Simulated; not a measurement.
# RbSbF6, a composed functional: a self-consistent calculation at fixed positions

Program: an electronic-structure code (development build), plane waves with its own PAW datasets. The cell is a known structure type with other elements put in, at an estimated volume. It was generated, and needn't be a real material.

## Input

Lengths are in Å, energies in eV and positions fractional. Keys for the starting density, mixing and convergence are left out.

```yaml
crystal:
  lattice:
    - [3.944707, 2.277479, 2.748588]
    - [-3.944707, 2.277479, 2.748588]
    - [0.0, -4.554958, 2.748588]
  atoms:
    - { symbol: Rb, position: [0.5, 0.5, 0.5] }
    - { symbol: Sb, position: [0.0, 0.0, 0.0] }
    - { symbol: F, position: [0.1993, 0.2839, 0.9179] }
    - { symbol: F, position: [0.9179, 0.1993, 0.2839] }
    - { symbol: F, position: [0.2839, 0.9179, 0.1993] }
    - { symbol: F, position: [0.8007, 0.7161, 0.0821] }
    - { symbol: F, position: [0.0821, 0.8007, 0.7161] }
    - { symbol: F, position: [0.7161, 0.0821, 0.8007] }
kpoints:
  mp_grid: { grid: [4, 4, 4], shift: [0.0, 0.0, 0.0] }
magnetization:
  spin_polarized: false
scf:
  occupations: { method: cold, width: 0.0982 }
  lower_state_search: "off"
hamiltonian:
  pseudopotentials: { kind: paw }
  xc:
    exchange: { pbe: { weight: 1.0, kappa: 0.922, mu: 0.2624 } }
    correlation: { pbe: { weight: 1.0, beta: 0.0624 } }
basis:
  ecutwfc: 420
```

## Result

- Free energy: -14703.2610 eV per cell, -1837.9076 eV per atom (its zero depends on the PAW datasets)
- Energy extrapolated to zero smearing: -14703.2610 eV per cell
- Valence electrons: 66
- k-points at the start of the run: 14
- Spin: not polarised

Electrons near each atom are the smooth valence density's integral over a sphere (radii in Å: Rb 1.40, Sb 1.40, F 0.96). The spheres may overlap, only waves up to 11 Å⁻¹ are summed, and the values aren't ionic charges.

| Atom | Electrons |
|---|---|
| Rb 1 | 7.42 |
| Sb 2 | 14.62 |
| F 3 | 6.76 |
| F 4 | 6.76 |
| F 5 | 6.76 |
| F 6 | 6.76 |
| F 7 | 6.76 |
| F 8 | 6.76 |

Long-wave Fourier components of the smooth valence density, as its integral over the cell times exp(-iG·r), in electrons:

| h k l | d, Å | Re | Im |
|---|---|---|---|
| 0 0 1 | 5.261 | 17.9 | 0.00 |
| 0 1 0 | 5.261 | 17.9 | 0.00 |
| 1 0 0 | 5.261 | 17.9 | 0.00 |
| 0 1 -1 | 3.945 | 15.8 | 0.00 |
| 1 0 -1 | 3.945 | 15.8 | 0.00 |
| 1 -1 0 | 3.945 | 15.8 | 0.00 |
| 0 1 1 | 3.530 | 15.2 | 0.00 |
| 1 1 0 | 3.530 | 15.2 | 0.00 |
| 1 0 1 | 3.530 | 15.2 | 0.00 |
| 1 1 -1 | 3.156 | 11.0 | 0.00 |
| 1 -1 1 | 3.156 | 11.0 | 0.00 |
| 1 -1 -1 | 3.156 | 11.0 | 0.00 |
| 1 1 1 | 2.749 | -21.1 | 0.00 |
| 0 0 2 | 2.631 | -0.91 | 0.00 |

This state isn't known to be the ground state.
